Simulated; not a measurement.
# Tm2Cl4, r2SCAN +U: a self-consistent calculation at fixed positions

Program: an electronic-structure code (development build), plane waves with its own PAW datasets. The cell is a known structure type with other elements put in, at an estimated volume. It was generated, and needn't be a real material.

## Input

Lengths are in Å, energies in eV and positions fractional. Keys for the starting density, mixing and convergence are left out.

```yaml
crystal:
  lattice:
    - [3.27996276, 3.27996276, 0.0]
    - [-3.27996276, 3.27996276, 0.0]
    - [0.0, 0.0, 6.55992552]
  atoms:
    - { symbol: Tm, position: [0.0, 0.0, 0.0], spin: 1.0 }
    - { symbol: Tm, position: [0.5, 0.5, 0.5], spin: 1.0 }
    - { symbol: Cl, position: [0.5, 0.0, 0.25] }
    - { symbol: Cl, position: [0.0, 0.5, 0.75] }
    - { symbol: Cl, position: [0.5, 0.0, 0.75] }
    - { symbol: Cl, position: [0.0, 0.5, 0.25] }
kpoints:
  mp_grid: { grid: [4, 4, 3], shift: [0.5, 0.5, 0.5] }
magnetization:
  spin_polarized: true
scf:
  occupations: { method: fermi_dirac, width: 0.0227 }
hamiltonian:
  pseudopotentials: { kind: paw }
  xc: r2scan
  hubbard:
    projectors: all-electron-ortho-atomic
    sites: [{ species: Tm, l: f, u_eff: 6.72 }]
basis:
  ecutwfc: 500
```

## Result

- Free energy: -30194.4397 eV per cell, -5032.4066 eV per atom (its zero depends on the PAW datasets)
- Energy extrapolated to zero smearing: -30194.4397 eV per cell
- Valence electrons: 74
- k-points at the start of the run: 6
- Spin: collinear
- Total spin moment of the cell: about 2.0 μB

Electrons near each atom are the smooth valence density's integral over a sphere (radii in Å: Tm 1.40, Cl 1.28). The spheres may overlap, only waves up to 11 Å⁻¹ are summed, and the values aren't ionic charges. The spin moments are the program's own, from other spheres that don't overlap.

| Atom | Electrons | Spin moment, μB |
|---|---|---|
| Tm 1 | 20.91 | 1.01 |
| Tm 2 | 20.91 | 1.01 |
| Cl 3 | 6.32 | 0.00 |
| Cl 4 | 6.32 | 0.00 |
| Cl 5 | 6.32 | 0.00 |
| Cl 6 | 6.32 | 0.00 |

Long-wave Fourier components of the smooth valence density, as the integral over the cell of the density times exp(-iG·r), in electrons:

| h k l | d, Å | Re | Im |
|---|---|---|---|
| 0 1 1 | 3.787 | 35.6 | 0.00 |
| 0 1 -1 | 3.787 | 35.6 | 0.00 |
| 1 0 1 | 3.787 | 35.6 | 0.00 |
| 1 0 -1 | 3.787 | 35.6 | 0.00 |
| 0 0 2 | 3.280 | 17.4 | 0.00 |
| 1 1 0 | 3.280 | 17.4 | 0.00 |
| 1 -1 0 | 3.280 | 17.4 | 0.00 |
| 0 2 0 | 2.319 | 35.7 | 0.00 |
| 1 1 2 | 2.319 | 35.7 | 0.00 |
| 1 1 -2 | 2.319 | 35.7 | 0.00 |
| 1 -1 2 | 2.319 | 35.7 | 0.00 |
| 1 -1 -2 | 2.319 | 35.7 | 0.00 |
| 2 0 0 | 2.319 | 35.7 | 0.00 |
| 0 1 3 | 1.978 | 23.3 | 0.00 |

This state isn't known to be the ground state. An open f shell has many self-consistent states, and a run often ends in a higher one.
